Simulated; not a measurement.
# F6PdZn, HSE06: a self-consistent calculation at fixed positions

Program: an electronic-structure code (development build), plane waves with its own PAW datasets. The cell is strained, with displaced atoms. It was generated, and needn't be a real material.

## Input

Lengths are in Å, energies in eV and positions fractional. Keys for the starting density, mixing and convergence are left out.

```yaml
crystal:
  lattice:
    - [2.4214, 4.287997, -0.016973]
    - [-2.47909, 4.321304, 0.037267]
    - [-0.030773, -2.858965, 4.5015]
  atoms:
    - { symbol: F, position: [0.237706, 0.63346, 0.778019] }
    - { symbol: F, position: [0.909092, 0.251105, 0.782992] }
    - { symbol: F, position: [0.635751, 0.89856, 0.774442] }
    - { symbol: F, position: [0.745447, 0.373673, 0.209657] }
    - { symbol: F, position: [0.116675, 0.763586, 0.237061] }
    - { symbol: F, position: [0.376387, 0.087762, 0.213842] }
    - { symbol: Pd, position: [0.008771, 0.000692, 0.998606] }
    - { symbol: Zn, position: [0.497453, 0.498719, 0.49377] }
kpoints:
  mp_grid: { grid: [3, 3, 2], shift: [0, 0, 0] }
magnetization:
  spin_polarized: false
scf:
  occupations: { method: fermi_dirac }
hamiltonian:
  pseudopotentials: { kind: paw }
  xc: hse06
basis:
  ecutwfc: 420
```

## Result

The hybrid ran on the mesh above. Its free energy and density were then corrected to a 5×5×4 mesh, by adding the change that a PBE run showed between the two meshes.

- Free energy: -15139.1136 eV per cell, -1892.3892 eV per atom (its zero depends on the PAW datasets)
- Valence electrons: 72
- k-points at the start of the run: 10
- Spin: not polarised

Electrons near each atom are the smooth valence density's integral over a sphere (radii in Å: F 0.96, Pd 1.40, Zn 1.40). The spheres may overlap, only waves up to 11 Å⁻¹ are summed, and the values aren't ionic charges.

| Atom | Electrons |
|---|---|
| F 1 | 6.83 |
| F 2 | 6.82 |
| F 3 | 6.80 |
| F 4 | 6.80 |
| F 5 | 6.82 |
| F 6 | 6.84 |
| Pd 7 | 19.26 |
| Zn 8 | 11.31 |

Long-wave Fourier components of the smooth valence density, as its integral over the cell times exp(-iG·r), in electrons:

| h k l | d, Å | Re | Im |
|---|---|---|---|
| 0 0 1 | 4.507 | 11.3 | -0.18 |
| 0 1 0 | 4.109 | 6.35 | 0.48 |
| 1 1 -1 | 4.096 | 6.52 | -0.31 |
| 1 0 0 | 4.021 | 5.61 | -1.32 |
| 1 1 0 | 3.638 | 26.1 | -1.31 |
| 1 0 -1 | 3.616 | 25.5 | -1.84 |
| 0 1 -1 | 3.583 | 25.0 | -1.03 |
| 0 1 1 | 2.682 | 15.4 | -1.16 |
| 1 1 -2 | 2.653 | 15.9 | -1.73 |
| 1 0 1 | 2.620 | 14.3 | 1.58 |
| 1 2 -1 | 2.491 | 2.84 | 0.07 |
| 2 1 -1 | 2.462 | 3.92 | -0.76 |
| 1 -1 0 | 2.450 | 2.75 | -0.66 |
| 1 0 -2 | 2.297 | 0.38 | -1.24 |

This state isn't known to be the ground state.
